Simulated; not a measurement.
# H2Se, PBE: a self-consistent calculation at fixed positions

Program: an electronic-structure code (development build), plane waves with its own PAW datasets. The cell matches entry 1539482 of the Crystallography Open Database, at 1.017 times its volume per atom.

## Input

Lengths are in Å, energies in eV and positions fractional. Keys for the starting density, mixing and convergence are left out.

```yaml
crystal:
  lattice:
    - [0.0, 3.003491, 3.003491]
    - [3.003491, 0.0, 3.003491]
    - [3.003491, 3.003491, 0.0]
  atoms:
    - { symbol: H, position: [0.25, 0.25, 0.25], spin: 0.3333 }
    - { symbol: H, position: [0.75, 0.75, 0.75], spin: 0.3333 }
    - { symbol: Se, position: [0.0, 0.0, 0.0], spin: 0.3333 }
kpoints:
  mp_grid: { grid: [5, 5, 5], shift: [0.0, 0.0, 0.0] }
magnetization:
  spin_polarized: true
scf:
  occupations: { method: fermi_dirac, width: 0.0808 }
hamiltonian:
  pseudopotentials: { kind: paw }
  xc: pbe
basis:
  ecutwfc: 420
total_charge: 1.0
```

## Result

- Free energy: -5497.6009 eV per cell, -1832.5336 eV per atom (its zero depends on the PAW datasets)
- Energy extrapolated to zero smearing: -5497.5956 eV per cell
- Valence electrons: 17
- k-points at the start of the run: 10
- Spin: collinear
- Total spin moment of the cell: about 1.0 μB

Electrons near each atom are the smooth valence density's integral over a sphere (radii in Å: H 0.66, Se 1.40). The spheres may overlap, only waves up to 11 Å⁻¹ are summed, and the values aren't ionic charges. The spin moments are the program's own, from other spheres that don't overlap.

| Atom | Electrons | Spin moment, μB |
|---|---|---|
| H 1 | 0.36 | -0.33 |
| H 2 | 0.36 | -0.33 |
| Se 3 | 14.09 | 1.13 |

Long-wave Fourier components of the smooth valence density, as its integral over the cell times exp(-iG·r), in electrons:

| h k l | d, Å | Re | Im |
|---|---|---|---|
| 0 0 1 | 3.468 | 11.5 | 0.00 |
| 0 1 0 | 3.468 | 11.5 | 0.00 |
| 1 0 0 | 3.468 | 11.5 | 0.00 |
| 1 1 1 | 3.468 | 11.5 | 0.00 |
| 0 1 1 | 3.003 | 9.66 | 0.00 |
| 1 0 1 | 3.003 | 9.66 | 0.00 |
| 1 1 0 | 3.003 | 9.66 | 0.00 |
| 0 1 -1 | 2.124 | 8.84 | 0.00 |
| 1 0 -1 | 2.124 | 8.84 | 0.00 |
| 1 1 2 | 2.124 | 8.84 | 0.00 |
| 1 2 1 | 2.124 | 8.84 | 0.00 |
| 1 -1 0 | 2.124 | 8.84 | 0.00 |
| 2 1 1 | 2.124 | 8.84 | 0.00 |
| 0 1 2 | 1.811 | 7.06 | 0.00 |

This state isn't known to be the ground state.
